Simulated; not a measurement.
# V2F6, PBE +U: a self-consistent calculation at fixed positions

Program: an electronic-structure code (development build), plane waves with its own PAW datasets. The cell is a slab in vacuum. It was generated, and needn't be a real material.

## Input

Lengths are in Å, energies in eV and positions fractional. Keys for the starting density, mixing and convergence are left out.

```yaml
crystal:
  lattice:
    - [5.085139, 0.0, 0.0]
    - [2.486573, -4.345494, 0.0]
    - [0.0, 0.0, 14.510585]
  atoms:
    - { symbol: V, position: [0.966966, 0.951831, 0.042664], spin: 2.0 }
    - { symbol: V, position: [0.31068, 0.292668, 0.191251], spin: -2.0 }
    - { symbol: F, position: [0.396796, 0.953724, 0.26225], spin: 0.0 }
    - { symbol: F, position: [0.985392, 0.575155, 0.258007], spin: 0.0 }
    - { symbol: F, position: [0.59106, 0.353865, 0.25311], spin: 0.0 }
    - { symbol: F, position: [0.25366, 0.617201, 0.107998], spin: 0.0 }
    - { symbol: F, position: [0.641418, 0.009122, 0.111667], spin: 0.0 }
    - { symbol: F, position: [0.03134, 0.228886, 0.111024], spin: 0.0 }
kpoints:
  mp_grid: { grid: [4, 4, 1], shift: [0.5, 0.0, 0.0] }
magnetization:
  spin_polarized: true
scf:
  occupations: { method: fermi_dirac }
hamiltonian:
  pseudopotentials: { kind: paw }
  xc: pbe
  hubbard:
    projectors: all-electron-ortho-atomic
    sites: [{ species: V, l: d, u_eff: 2.41 }]
basis:
  ecutwfc: 420
```

## Result

- Free energy: -10673.6433 eV per cell, -1334.2054 eV per atom (its zero depends on the PAW datasets)
- Energy extrapolated to zero smearing: -10673.6406 eV per cell
- Valence electrons: 68
- k-points at the start of the run: 8
- Spin: collinear
- Total spin moment of the cell: about 2.0 μB

Electrons near each atom are the smooth valence density's integral over a sphere (radii in Å: V 1.40, F 0.96). The spheres may overlap, only waves up to 11 Å⁻¹ are summed, and the values aren't ionic charges. The spin moments are the program's own, from other spheres that don't overlap.

| Atom | Electrons | Spin moment, μB |
|---|---|---|
| V 1 | 12.75 | 1.91 |
| V 2 | 13.32 | -0.77 |
| F 3 | 6.64 | 0.01 |
| F 4 | 6.64 | 0.02 |
| F 5 | 6.65 | 0.00 |
| F 6 | 6.79 | 0.01 |
| F 7 | 6.79 | 0.01 |
| F 8 | 6.77 | 0.01 |

Long-wave Fourier components of the smooth valence density, as its integral over the cell times exp(-iG·r), in electrons:

| h k l | d, Å | Re | Im |
|---|---|---|---|
| 0 0 1 | 14.511 | 31.4 | -49.4 |
| 0 0 2 | 7.255 | -15.2 | -31.7 |
| 0 0 3 | 4.837 | -8.53 | -0.89 |
| 1 0 0 | 4.414 | 4.24 | -9.59 |
| 1 1 0 | 4.364 | -2.41 | 13.7 |
| 0 1 0 | 4.346 | 6.08 | -9.23 |
| 1 0 1 | 4.223 | 0.60 | 0.31 |
| 1 0 -1 | 4.223 | 19.1 | -6.71 |
| 1 1 1 | 4.179 | 14.5 | 18.0 |
| 1 1 -1 | 4.179 | -1.98 | 1.26 |
| 0 1 1 | 4.163 | 0.04 | -0.87 |
| 0 1 -1 | 4.163 | 19.7 | -4.08 |
| 1 0 2 | 3.771 | 7.92 | 2.39 |
| 1 0 -2 | 3.771 | 21.6 | 11.7 |

This state isn't known to be the ground state.
